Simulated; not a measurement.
# MoO7CoSr2SnBa3, a composed functional: a self-consistent calculation at fixed positions

Program: an electronic-structure code (development build), plane waves with its own PAW datasets. The cell is a stack of two films. It was generated, and needn't be a real material.

## Input

Lengths are in Å, energies in eV and positions fractional. Keys for the starting density, mixing and convergence are left out.

```yaml
crystal:
  lattice:
    - [5.671551, -0.025343, 0.045979]
    - [0.025343, -5.589136, -0.11417]
    - [0.083744, 0.207946, 10.164766]
  atoms:
    - { symbol: Mo, position: [0.701559, 0.136627, 0.107779], spin: 2.0 }
    - { symbol: O, position: [0.952903, 0.376331, 0.094183], spin: 0.0 }
    - { symbol: O, position: [0.956361, 0.86898, 0.118105], spin: 0.0 }
    - { symbol: O, position: [0.43487, 0.841824, 0.106026], spin: 0.0 }
    - { symbol: O, position: [0.458588, 0.378219, 0.117132], spin: 0.0 }
    - { symbol: O, position: [0.696907, 0.111218, 0.301956], spin: 0.0 }
    - { symbol: O, position: [0.190711, 0.650279, 0.3014], spin: 0.0 }
    - { symbol: Co, position: [0.158805, 0.614393, 0.098329], spin: 3.0 }
    - { symbol: Sr, position: [0.213085, 0.082753, 0.303266], spin: 0.0 }
    - { symbol: Sr, position: [0.686546, 0.629961, 0.314664], spin: 0.0 }
    - { symbol: O, position: [0.477747, 0.831528, 0.846651], spin: 0.0 }
    - { symbol: Sn, position: [0.945102, 0.37267, 0.583394], spin: 0.0 }
    - { symbol: Ba, position: [0.434918, 0.327281, 0.839595], spin: 0.0 }
    - { symbol: Ba, position: [0.930051, 0.813179, 0.846885], spin: 0.0 }
    - { symbol: Ba, position: [0.453937, 0.822235, 0.576765], spin: 0.0 }
kpoints:
  mp_grid: { grid: [3, 3, 2], shift: [0.0, 0.0, 0.5] }
magnetization:
  spin_polarized: true
scf:
  occupations: { method: fermi_dirac, width: 0.1093 }
hamiltonian:
  pseudopotentials: { kind: paw }
  xc:
    exchange: { pbe: { weight: 1.0, kappa: 0.861, mu: 0.2636 } }
    correlation: pbesol
basis:
  ecutwfc: 420
```

## Result

- Free energy: -45395.5694 eV per cell, -3026.3713 eV per atom (its zero depends on the PAW datasets)
- Energy extrapolated to zero smearing: -45395.4155 eV per cell
- Valence electrons: 137
- k-points at the start of the run: 9
- Spin: collinear
- Total spin moment of the cell: about 0.8 μB

Electrons near each atom are the smooth valence density's integral over a sphere (radii in Å: Mo 1.40, O 0.95, Co 1.39, Sr 1.40, Sn 1.40, Ba 1.40). The spheres may overlap, only waves up to 11 Å⁻¹ are summed, and the values aren't ionic charges. The spin moments are the program's own, from other spheres that don't overlap.

| Atom | Electrons | Spin moment, μB |
|---|---|---|
| Mo 1 | 12.93 | -0.32 |
| O 2 | 5.69 | 0.04 |
| O 3 | 5.68 | 0.03 |
| O 4 | 5.54 | 0.05 |
| O 5 | 5.65 | -0.01 |
| O 6 | 5.61 | -0.03 |
| O 7 | 5.54 | 0.12 |
| Co 8 | 17.35 | 1.00 |
| Sr 9 | 8.06 | 0.00 |
| Sr 10 | 8.01 | 0.00 |
| O 11 | 5.53 | 0.00 |
| Sn 12 | 12.21 | 0.02 |
| Ba 13 | 7.38 | 0.00 |
| Ba 14 | 7.42 | 0.00 |
| Ba 15 | 7.38 | 0.00 |

Long-wave Fourier components of the smooth valence density, as its integral over the cell times exp(-iG·r), in electrons:

| h k l | d, Å | Re | Im |
|---|---|---|---|
| 0 0 1 | 10.157 | 25.3 | -30.4 |
| 1 0 0 | 5.671 | 2.84 | -1.52 |
| 0 1 0 | 5.585 | -5.83 | 8.33 |
| 0 0 2 | 5.079 | -5.47 | -27.9 |
| 1 0 1 | 4.987 | -4.36 | -8.78 |
| 0 1 -1 | 4.981 | -0.40 | 6.97 |
| 1 0 -1 | 4.917 | 0.25 | -0.93 |
| 0 1 1 | 4.812 | 1.87 | 5.75 |
| 1 1 0 | 3.998 | 2.47 | 10.3 |
| 1 -1 0 | 3.961 | -29.6 | 10.8 |
| 0 1 -2 | 3.837 | -1.41 | -14.3 |
| 1 0 2 | 3.815 | 6.09 | -13.7 |
| 1 0 -2 | 3.752 | 8.03 | 13.9 |
| 1 1 -1 | 3.743 | -4.62 | 41.3 |

This state isn't known to be the ground state.
